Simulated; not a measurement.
# Ca2TeC2PbF6Zn, a composed functional: a self-consistent calculation at fixed positions

Program: an electronic-structure code (development build), plane waves with its own PAW datasets. The cell is a stack of two films. It was generated, and needn't be a real material.

## Input

Lengths are in Å, energies in eV and positions fractional. Keys for the starting density, mixing and convergence are left out.

```yaml
crystal:
  lattice:
    - [4.993078, -0.07057, 0.002208]
    - [-2.145853, 4.960473, -0.118824]
    - [0.003915, -0.220846, 9.431559]
  atoms:
    - { symbol: Ca, position: [0.464052, 0.56214, 0.112611] }
    - { symbol: Ca, position: [0.212949, 0.803579, 0.341699] }
    - { symbol: Te, position: [0.862271, 0.172894, 0.228878] }
    - { symbol: C, position: [0.651865, 0.393201, 0.4212] }
    - { symbol: C, position: [0.03759, 0.000831, 0.048699] }
    - { symbol: Pb, position: [0.828846, 0.17592, 0.917632] }
    - { symbol: F, position: [0.901219, 0.560164, 0.814413] }
    - { symbol: F, position: [0.330258, 0.623003, 0.658766] }
    - { symbol: F, position: [0.929377, 0.698032, 0.516945] }
    - { symbol: F, position: [0.41325, 0.128912, 0.562025] }
    - { symbol: F, position: [0.915093, 0.03996, 0.746969] }
    - { symbol: F, position: [0.378693, 0.944002, 0.86504] }
    - { symbol: Zn, position: [0.098707, 0.798839, 0.698291] }
kpoints:
  mp_grid: { grid: [4, 4, 2], shift: [0.5, 0.0, 0.5] }
magnetization:
  spin_polarized: false
scf:
  occupations: { method: fermi_dirac, width: 0.0818 }
  lower_state_search: "off"
hamiltonian:
  pseudopotentials: { kind: paw }
  xc: { exchange: { slater: 0.26, pbe: 0.74 }, correlation: lyp }
basis:
  ecutwfc: 420
```

## Result

- Free energy: -30905.7719 eV per cell, -2377.3671 eV per atom (its zero depends on the PAW datasets)
- Energy extrapolated to zero smearing: -30905.7109 eV per cell
- Valence electrons: 112
- k-points at the start of the run: 16
- Spin: not polarised

Electrons near each atom are the smooth valence density's integral over a sphere (radii in Å: Ca 1.40, Te 1.40, C 1.06, Pb 1.40, F 0.96, Zn 1.40). The spheres may overlap, only waves up to 11 Å⁻¹ are summed, and the values aren't ionic charges.

| Atom | Electrons |
|---|---|
| Ca 1 | 8.38 |
| Ca 2 | 8.47 |
| Te 3 | 14.26 |
| C 4 | 3.04 |
| C 5 | 3.50 |
| Pb 6 | 12.51 |
| F 7 | 6.78 |
| F 8 | 6.69 |
| F 9 | 6.70 |
| F 10 | 6.56 |
| F 11 | 6.83 |
| F 12 | 6.70 |
| Zn 13 | 12.92 |

Long-wave Fourier components of the smooth valence density, as its integral over the cell times exp(-iG·r), in electrons:

| h k l | d, Å | Re | Im |
|---|---|---|---|
| 0 0 1 | 9.424 | 1.96 | 13.4 |
| 0 1 0 | 4.926 | 14.2 | 5.74 |
| 0 0 2 | 4.712 | -15.8 | -1.52 |
| 1 0 0 | 4.554 | 20.1 | 1.90 |
| 0 1 -1 | 4.452 | 18.0 | -18.5 |
| 1 -1 0 | 4.349 | -17.4 | -2.76 |
| 0 1 1 | 4.283 | -8.97 | -9.16 |
| 1 0 -1 | 4.130 | -5.75 | 4.41 |
| 1 0 1 | 4.071 | 7.36 | 19.4 |
| 1 -1 1 | 3.986 | 15.5 | 16.5 |
| 1 -1 -1 | 3.913 | -11.1 | 27.3 |
| 0 1 -2 | 3.488 | -10.8 | -11.6 |
| 0 1 2 | 3.327 | 0.61 | 3.02 |
| 1 0 -2 | 3.305 | -5.16 | -5.10 |

This state isn't known to be the ground state.
